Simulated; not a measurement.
# B2Tl3Er, a composed functional: a self-consistent calculation at fixed positions

Program: an electronic-structure code (development build), plane waves with its own PAW datasets. The cell is a known structure type with other elements put in, at an estimated volume. It was generated, and needn't be a real material.

## Input

Lengths are in Å, energies in eV and positions fractional. Keys for the starting density, mixing and convergence are left out.

```yaml
crystal:
  lattice:
    - [6.306004, 0.0, 0.0]
    - [3.153002, -5.467185, 0.0]
    - [0.075709, 0.0, -3.614463]
  atoms:
    - { symbol: B, position: [0.333, 0.334, 0.0] }
    - { symbol: B, position: [0.667, 0.666, 0.0] }
    - { symbol: Tl, position: [0.5, 0.5, 0.5] }
    - { symbol: Tl, position: [0.0, 0.5, 0.5] }
    - { symbol: Tl, position: [0.5, 0.0, 0.5] }
    - { symbol: Er, position: [0.0, 0.0, 0.0] }
kpoints:
  mp_grid: { grid: [4, 4, 5], shift: [0.0, 0.0, 0.0] }
magnetization:
  spin_polarized: false
scf:
  occupations: { method: fermi_dirac }
  lower_state_search: "off"
hamiltonian:
  pseudopotentials: { kind: paw }
  xc: { exchange: { slater: 0.47, pbe: 0.53 }, correlation: lyp }
basis:
  ecutwfc: 420
```

## Result

- Free energy: -45963.0650 eV per cell, -7660.5108 eV per atom (its zero depends on the PAW datasets)
- Energy extrapolated to zero smearing: -45962.7576 eV per cell
- Valence electrons: 67
- k-points at the start of the run: 27
- Spin: not polarised

Electrons near each atom are the smooth valence density's integral over a sphere (radii in Å: B 1.15, Tl 1.40, Er 1.40). The spheres may overlap, only waves up to 11 Å⁻¹ are summed, and the values aren't ionic charges.

| Atom | Electrons |
|---|---|
| B 1 | 2.42 |
| B 2 | 2.42 |
| Tl 3 | 11.43 |
| Tl 4 | 11.43 |
| Tl 5 | 11.43 |
| Er 6 | 19.92 |

Long-wave Fourier components of the smooth valence density, as its integral over the cell times exp(-iG·r), in electrons:

| h k l | d, Å | Re | Im |
|---|---|---|---|
| 0 1 0 | 5.467 | 5.96 | 0.00 |
| 1 0 0 | 5.462 | 5.98 | 0.00 |
| 1 1 0 | 5.462 | 5.98 | 0.00 |
| 0 0 1 | 3.615 | -5.15 | 0.00 |
| 1 2 0 | 3.155 | 10.6 | 0.00 |
| 1 -1 0 | 3.155 | 10.6 | 0.00 |
| 2 1 0 | 3.152 | 10.6 | 0.00 |
| 1 0 1 | 3.040 | 20.3 | 0.00 |
| 1 1 1 | 3.040 | 20.3 | 0.00 |
| 0 1 1 | 3.015 | 20.1 | 0.00 |
| 0 1 -1 | 3.015 | 20.1 | 0.00 |
| 1 0 -1 | 2.989 | 20.0 | 0.00 |
| 1 1 -1 | 2.989 | 20.0 | 0.00 |
| 0 2 0 | 2.734 | 31.2 | 0.00 |

This state isn't known to be the ground state.
